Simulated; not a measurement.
# Zr2Se2Ge2, a composed functional: a self-consistent calculation at fixed positions

Program: an electronic-structure code (development build), plane waves with its own PAW datasets. The cell is a known structure type with other elements put in, then strained and with its atoms displaced. It was generated, and needn't be a real material.

## Input

Lengths are in Å, energies in eV and positions fractional. Keys for the starting density, mixing and convergence are left out.

```yaml
crystal:
  lattice:
    - [3.792962, -0.133463, 0.140163]
    - [-0.133463, 3.648987, -0.069086]
    - [0.309974, -0.152786, 7.781164]
  atoms:
    - { symbol: Zr, position: [0.045093, 0.433024, 0.257795] }
    - { symbol: Zr, position: [0.497815, 0.946928, 0.729237] }
    - { symbol: Se, position: [0.016544, 0.587608, 0.60067] }
    - { symbol: Se, position: [0.508771, 0.011301, 0.361754] }
    - { symbol: Ge, position: [0.959345, 0.9963, 0.044898] }
    - { symbol: Ge, position: [0.620108, 0.477763, 0.982154] }
kpoints:
  mp_grid: { grid: [3, 3, 2], shift: [0, 0, 0] }
magnetization:
  spin_polarized: false
scf:
  occupations: { method: gaussian, width: 0.1673 }
hamiltonian:
  pseudopotentials: { kind: paw }
  xc:
    exchange: pbe
    correlation: pbe
    exx: { coeff: 0.409, omega: 0.206 }
total_charge: 1
basis:
  ecutwfc: 420
```

## Result

The hybrid ran on the mesh above. Its free energy and density were then corrected to a 5×5×3 mesh, by adding the change that a PBE run showed between the two meshes.

- Free energy: -27929.0028 eV per cell, -4654.8338 eV per atom (its zero depends on the PAW datasets)
- Valence electrons: 83
- k-points at the start of the run: 10
- Spin: not polarised

Electrons near each atom are the smooth valence density's integral over a sphere (radii in Å: Zr 1.40, Se 1.40, Ge 1.40). The spheres may overlap, only waves up to 11 Å⁻¹ are summed, and the values aren't ionic charges.

| Atom | Electrons |
|---|---|
| Zr 1 | 10.24 |
| Zr 2 | 9.94 |
| Se 3 | 15.30 |
| Se 4 | 15.23 |
| Ge 5 | 13.50 |
| Ge 6 | 13.28 |

Long-wave Fourier components of the smooth valence density, as its integral over the cell times exp(-iG·r), in electrons:

| h k l | d, Å | Re | Im |
|---|---|---|---|
| 0 0 1 | 7.761 | 1.95 | -4.86 |
| 0 0 2 | 3.880 | 6.94 | -4.24 |
| 1 0 0 | 3.777 | 2.33 | 7.41 |
| 0 1 0 | 3.640 | 2.00 | 3.63 |
| 1 0 1 | 3.501 | 0.16 | 9.36 |
| 0 1 -1 | 3.341 | 8.65 | 0.87 |
| 1 0 -1 | 3.301 | 1.46 | 10.7 |
| 0 1 1 | 3.253 | -8.99 | -12.4 |
| 1 0 2 | 2.814 | 4.18 | -15.4 |
| 1 -1 0 | 2.717 | -13.6 | -4.54 |
| 0 1 -2 | 2.702 | -12.2 | -8.50 |
| 1 -1 1 | 2.631 | 33.9 | -2.10 |
| 1 0 -2 | 2.611 | 7.10 | 32.4 |
| 0 1 2 | 2.610 | 1.44 | 10.4 |

This state isn't known to be the ground state.
